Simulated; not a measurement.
# Se4N4C4O2, PBE: a self-consistent calculation at fixed positions

Program: an electronic-structure code (development build), plane waves with its own PAW datasets. The cell is a known structure type with other elements put in, then strained and with its atoms displaced. It was generated, and needn't be a real material.

## Input

Lengths are in Å, energies in eV and positions fractional. Keys for the starting density, mixing and convergence are left out.

```yaml
crystal:
  lattice:
    - [4.692786, 3.157176, -0.02278]
    - [4.706625, -3.177893, -0.019878]
    - [0.145014, 0.003313, -7.693189]
  atoms:
    - { symbol: Se, position: [0.746799, 0.853886, 0.32872] }
    - { symbol: Se, position: [0.138579, 0.265479, 0.181049] }
    - { symbol: Se, position: [0.260839, 0.14042, 0.672941] }
    - { symbol: Se, position: [0.859984, 0.74313, 0.827694] }
    - { symbol: "N", position: [0.767031, 0.3432, 0.550202] }
    - { symbol: "N", position: [0.653883, 0.231547, 0.955148] }
    - { symbol: "N", position: [0.222398, 0.663827, 0.445412] }
    - { symbol: "N", position: [0.343359, 0.769398, 0.04655] }
    - { symbol: C, position: [0.97443, 0.259815, 0.602808] }
    - { symbol: C, position: [0.74639, 0.024231, 0.897909] }
    - { symbol: C, position: [0.015698, 0.749733, 0.402235] }
    - { symbol: C, position: [0.260063, 0.972344, 0.102678] }
    - { symbol: O, position: [0.586976, 0.412107, 0.249964] }
    - { symbol: O, position: [0.407071, 0.590798, 0.743424] }
kpoints:
  mp_grid: { grid: [4, 4, 3], shift: [0.5, 0.0, 0.5] }
magnetization:
  spin_polarized: false
scf:
  occupations: { method: fermi_dirac }
  lower_state_search: "off"
hamiltonian:
  pseudopotentials: { kind: paw }
  xc: pbe
basis:
  ecutwfc: 420
```

## Result

- Free energy: -25525.8682 eV per cell, -1823.2763 eV per atom (its zero depends on the PAW datasets)
- Energy extrapolated to zero smearing: -25525.6066 eV per cell
- Valence electrons: 112
- k-points at the start of the run: 24
- Spin: not polarised

Electrons near each atom are the smooth valence density's integral over a sphere (radii in Å: Se 1.40, N 1.02, C 1.06, O 0.95). The spheres may overlap, only waves up to 11 Å⁻¹ are summed, and the values aren't ionic charges.

| Atom | Electrons |
|---|---|
| Se 1 | 15.59 |
| Se 2 | 15.25 |
| Se 3 | 15.39 |
| Se 4 | 15.45 |
| N 5 | 5.19 |
| N 6 | 5.14 |
| N 7 | 5.26 |
| N 8 | 5.22 |
| C 9 | 5.13 |
| C 10 | 5.11 |
| C 11 | 5.46 |
| C 12 | 5.03 |
| O 13 | 5.12 |
| O 14 | 5.12 |

Long-wave Fourier components of the smooth valence density, as its integral over the cell times exp(-iG·r), in electrons:

| h k l | d, Å | Re | Im |
|---|---|---|---|
| 0 0 1 | 7.692 | -0.94 | -0.39 |
| 0 1 0 | 5.264 | 8.36 | 0.64 |
| 1 0 0 | 5.242 | 9.51 | 0.13 |
| 1 1 0 | 4.698 | -18.1 | 0.84 |
| 0 1 1 | 4.369 | -0.31 | 1.16 |
| 1 0 1 | 4.360 | -0.41 | -0.40 |
| 0 1 -1 | 4.319 | 3.80 | -0.72 |
| 1 0 -1 | 4.304 | -4.37 | 0.96 |
| 1 1 1 | 4.052 | 0.39 | 0.73 |
| 1 1 -1 | 3.969 | 0.48 | 0.02 |
| 0 0 2 | 3.846 | -22.2 | 0.67 |
| 1 -1 0 | 3.167 | 22.8 | -0.52 |
| 0 1 2 | 3.124 | -35.7 | 1.68 |
| 1 0 2 | 3.122 | -36.7 | 2.56 |

This state isn't known to be the ground state.
